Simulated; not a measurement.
# Mn2Dy4S8, r2SCAN: a self-consistent calculation at fixed positions

Program: an electronic-structure code (development build), plane waves with its own PAW datasets. The cell is a known structure type with other elements put in, at an estimated volume. It was generated, and needn't be a real material.

## Input

Lengths are in Å, energies in eV and positions fractional. Keys for the starting density, mixing and convergence are left out.

```yaml
crystal:
  lattice:
    - [0.0, 5.605817, 5.605817]
    - [5.605817, 0.0, 5.605817]
    - [5.605817, 5.605817, 0.0]
  atoms:
    - { symbol: Mn, position: [0.0, 0.0, 0.0] }
    - { symbol: Mn, position: [0.25, 0.25, 0.25] }
    - { symbol: Dy, position: [0.625, 0.625, 0.625] }
    - { symbol: Dy, position: [0.125, 0.625, 0.625] }
    - { symbol: Dy, position: [0.625, 0.625, 0.125] }
    - { symbol: Dy, position: [0.625, 0.125, 0.625] }
    - { symbol: S, position: [0.373, 0.373, 0.373] }
    - { symbol: S, position: [0.369, 0.877, 0.877] }
    - { symbol: S, position: [0.373, 0.373, 0.881] }
    - { symbol: S, position: [0.877, 0.369, 0.877] }
    - { symbol: S, position: [0.881, 0.373, 0.373] }
    - { symbol: S, position: [0.877, 0.877, 0.877] }
    - { symbol: S, position: [0.373, 0.881, 0.373] }
    - { symbol: S, position: [0.877, 0.877, 0.369] }
kpoints:
  mp_grid: { grid: [3, 3, 3], shift: [0.0, 0.0, 0.0] }
magnetization:
  spin_polarized: false
scf:
  occupations: { method: cold, width: 0.0763 }
hamiltonian:
  pseudopotentials: { kind: paw }
  xc: r2scan
basis:
  ecutwfc: 500
```

## Result

- Free energy: -57526.7662 eV per cell, -4109.0547 eV per atom (its zero depends on the PAW datasets)
- Energy extrapolated to zero smearing: -57526.7310 eV per cell
- Valence electrons: 158
- k-points at the start of the run: 14 (the crystal's symmetry wasn't imposed)
- Spin: not polarised

Electrons near each atom are the smooth valence density's integral over a sphere (radii in Å: Mn 1.40, Dy 1.40, S 1.32). The spheres may overlap, only waves up to 11 Å⁻¹ are summed, and the values aren't ionic charges.

| Atom | Electrons |
|---|---|
| Mn 1 | 14.18 |
| Mn 2 | 14.18 |
| Dy 3 | 17.74 |
| Dy 4 | 17.73 |
| Dy 5 | 17.73 |
| Dy 6 | 17.74 |
| S 7 | 5.36 |
| S 8 | 5.36 |
| S 9 | 5.36 |
| S 10 | 5.36 |
| S 11 | 5.36 |
| S 12 | 5.36 |
| S 13 | 5.36 |
| S 14 | 5.36 |

Long-wave Fourier components of the smooth valence density, as its integral over the cell times exp(-iG·r), in electrons:

| h k l | d, Å | Re | Im |
|---|---|---|---|
| 0 0 1 | 6.473 | -10.7 | 10.7 |
| 0 1 0 | 6.473 | -10.7 | 10.7 |
| 1 0 0 | 6.473 | -10.7 | 10.7 |
| 1 1 1 | 6.473 | -10.7 | -10.7 |
| 0 1 -1 | 3.964 | 23.4 | 0.00 |
| 1 0 -1 | 3.964 | 23.4 | 0.00 |
| 1 1 2 | 3.964 | 23.4 | 0.00 |
| 1 2 1 | 3.964 | 23.4 | 0.00 |
| 1 -1 0 | 3.964 | 23.4 | 0.00 |
| 2 1 1 | 3.964 | 23.4 | 0.00 |
| 0 1 2 | 3.380 | 30.3 | 30.3 |
| 0 2 1 | 3.380 | 30.3 | 30.3 |
| 1 0 2 | 3.380 | 30.3 | 30.3 |
| 1 1 -1 | 3.380 | 30.4 | -30.4 |

This state isn't known to be the ground state.
